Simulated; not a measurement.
# Cl10Pa2, PBE: a self-consistent calculation at fixed positions

Program: an electronic-structure code (development build), plane waves with its own PAW datasets. The cell matches entry 2310374 of the Crystallography Open Database, at 0.977 times its volume per atom.

## Input

Lengths are in Å, energies in eV and positions fractional. Keys for the starting density, mixing and convergence are left out.

```yaml
crystal:
  lattice:
    - [3.954654, 5.631785, 0.0]
    - [3.954654, -5.631785, 0.0]
    - [2.203144, 0.0, -7.998465]
  atoms:
    - { symbol: Cl, position: [0.2885, 0.7115, 0.75] }
    - { symbol: Cl, position: [0.7115, 0.2885, 0.25] }
    - { symbol: Cl, position: [0.3818, 0.2544, 0.6635] }
    - { symbol: Cl, position: [0.7456, 0.6182, 0.8365] }
    - { symbol: Cl, position: [0.6182, 0.7456, 0.3365] }
    - { symbol: Cl, position: [0.2544, 0.3818, 0.1635] }
    - { symbol: Cl, position: [0.1234, 0.8654, 0.4376] }
    - { symbol: Cl, position: [0.1346, 0.8766, 0.0624] }
    - { symbol: Cl, position: [0.8766, 0.1346, 0.5624] }
    - { symbol: Cl, position: [0.8654, 0.1234, 0.9376] }
    - { symbol: Pa, position: [0.0717, 0.9283, 0.75] }
    - { symbol: Pa, position: [0.9283, 0.0717, 0.25] }
kpoints:
  mp_grid: { grid: [3, 3, 3], shift: [0.0, 0.0, 0.5] }
magnetization:
  spin_polarized: false
scf:
  occupations: { method: fermi_dirac }
  lower_state_search: "off"
hamiltonian:
  pseudopotentials: { kind: paw }
  xc: pbe
basis:
  ecutwfc: 420
```

## Result

- Free energy: -38112.3783 eV per cell, -3176.0315 eV per atom (its zero depends on the PAW datasets)
- Energy extrapolated to zero smearing: -38112.3783 eV per cell
- Valence electrons: 96
- k-points at the start of the run: 10
- Spin: not polarised

Electrons near each atom are the smooth valence density's integral over a sphere (radii in Å: Cl 1.28, Pa 1.40). The spheres may overlap, only waves up to 11 Å⁻¹ are summed, and the values aren't ionic charges.

| Atom | Electrons |
|---|---|
| Cl 1 | 6.26 |
| Cl 2 | 6.26 |
| Cl 3 | 6.26 |
| Cl 4 | 6.26 |
| Cl 5 | 6.26 |
| Cl 6 | 6.26 |
| Cl 7 | 6.26 |
| Cl 8 | 6.26 |
| Cl 9 | 6.26 |
| Cl 10 | 6.26 |
| Pa 11 | 9.83 |
| Pa 12 | 9.83 |

Long-wave Fourier components of the smooth valence density, as its integral over the cell times exp(-iG·r), in electrons:

| h k l | d, Å | Re | Im |
|---|---|---|---|
| 0 1 0 | 6.314 | 22.2 | 0.00 |
| 1 0 0 | 6.314 | 22.2 | 0.00 |
| 1 -1 0 | 5.632 | 16.0 | 0.00 |
| 0 1 1 | 5.590 | -13.4 | 0.00 |
| 1 0 1 | 5.590 | 13.4 | 0.00 |
| 1 -1 1 | 4.605 | 12.6 | 0.00 |
| 1 -1 -1 | 4.605 | -12.6 | 0.00 |
| 0 1 -1 | 4.498 | 5.04 | 0.00 |
| 1 0 -1 | 4.498 | -5.04 | 0.00 |
| 0 0 2 | 3.999 | -18.8 | 0.00 |
| 1 1 0 | 3.813 | 28.1 | 0.00 |
| 0 1 2 | 3.775 | -11.2 | 0.00 |
| 1 0 2 | 3.775 | -11.2 | 0.00 |
| 1 -2 0 | 3.368 | -6.81 | 0.00 |

This state isn't known to be the ground state.
